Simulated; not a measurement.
# Fe2Ir4Se8, a composed functional: a self-consistent calculation at fixed positions

Program: an electronic-structure code (development build), plane waves with its own PAW datasets. The cell is a known structure type with other elements put in, then strained and with its atoms displaced. It was generated, and needn't be a real material.

## Input

Lengths are in Å, energies in eV and positions fractional. Keys for the starting density, mixing and convergence are left out.

```yaml
crystal:
  lattice:
    - [0.048376, 5.5776, 5.529843]
    - [5.522437, 0.272263, 5.305956]
    - [5.619116, 5.450392, 0.175584]
  atoms:
    - { symbol: Fe, position: [0.128317, 0.110481, 0.127581] }
    - { symbol: Fe, position: [0.879563, 0.864736, 0.892219] }
    - { symbol: Ir, position: [0.506223, 0.479558, 0.515903] }
    - { symbol: Ir, position: [0.008739, 0.517791, 0.480156] }
    - { symbol: Ir, position: [0.492558, 0.527135, 0.991645] }
    - { symbol: Ir, position: [0.49466, 0.018302, 0.520527] }
    - { symbol: Se, position: [0.26692, 0.253396, 0.265311] }
    - { symbol: Se, position: [0.29416, 0.743809, 0.723847] }
    - { symbol: Se, position: [0.250486, 0.238494, 0.74164] }
    - { symbol: Se, position: [0.727737, 0.296318, 0.749687] }
    - { symbol: Se, position: [0.6597, 0.289344, 0.273861] }
    - { symbol: Se, position: [0.74602, 0.760239, 0.719815] }
    - { symbol: Se, position: [0.26192, 0.724513, 0.248168] }
    - { symbol: Se, position: [0.726872, 0.71887, 0.301362] }
kpoints:
  mp_grid: { grid: [3, 3, 3], shift: [0.5, 0.5, 0.5] }
magnetization:
  spin_polarized: false
scf:
  occupations: { method: fermi_dirac }
  lower_state_search: "off"
hamiltonian:
  pseudopotentials: { kind: paw }
  xc: { exchange: { slater: 0.2, rpbe: 0.8 }, correlation: pbe }
basis:
  ecutwfc: 420
```

## Result

- Free energy: -100018.6430 eV per cell, -7144.1888 eV per atom (its zero depends on the PAW datasets)
- Energy extrapolated to zero smearing: -100018.3477 eV per cell
- Valence electrons: 228
- k-points at the start of the run: 14
- Spin: not polarised

Electrons near each atom are the smooth valence density's integral over a sphere (radii in Å: Fe 1.40, Ir 1.40, Se 1.40). The spheres may overlap, only waves up to 11 Å⁻¹ are summed, and the values aren't ionic charges.

| Atom | Electrons |
|---|---|
| Fe 1 | 15.32 |
| Fe 2 | 15.17 |
| Ir 3 | 15.97 |
| Ir 4 | 15.85 |
| Ir 5 | 15.99 |
| Ir 6 | 16.10 |
| Se 7 | 14.94 |
| Se 8 | 15.07 |
| Se 9 | 15.08 |
| Se 10 | 15.00 |
| Se 11 | 15.30 |
| Se 12 | 15.05 |
| Se 13 | 15.14 |
| Se 14 | 15.04 |

Long-wave Fourier components of the smooth valence density, as its integral over the cell times exp(-iG·r), in electrons:

| h k l | d, Å | Re | Im |
|---|---|---|---|
| 1 1 1 | 6.446 | 24.1 | -4.48 |
| 1 0 0 | 6.373 | -27.9 | -3.85 |
| 0 0 1 | 6.163 | -21.6 | 1.48 |
| 0 1 0 | 6.020 | -19.9 | 2.77 |
| 0 1 1 | 5.545 | 2.86 | 6.64 |
| 1 0 1 | 5.365 | 0.52 | -4.81 |
| 1 1 0 | 5.319 | 0.22 | -0.06 |
| 2 1 1 | 3.927 | -30.1 | 0.10 |
| 1 1 2 | 3.909 | -26.7 | 1.01 |
| 1 0 -1 | 3.858 | 30.8 | -3.43 |
| 1 2 1 | 3.819 | -27.1 | -7.19 |
| 1 -1 0 | 3.805 | 30.8 | -13.5 |
| 0 1 -1 | 3.644 | 26.1 | -3.49 |
| 1 2 2 | 3.360 | -30.7 | 5.82 |

This state isn't known to be the ground state.
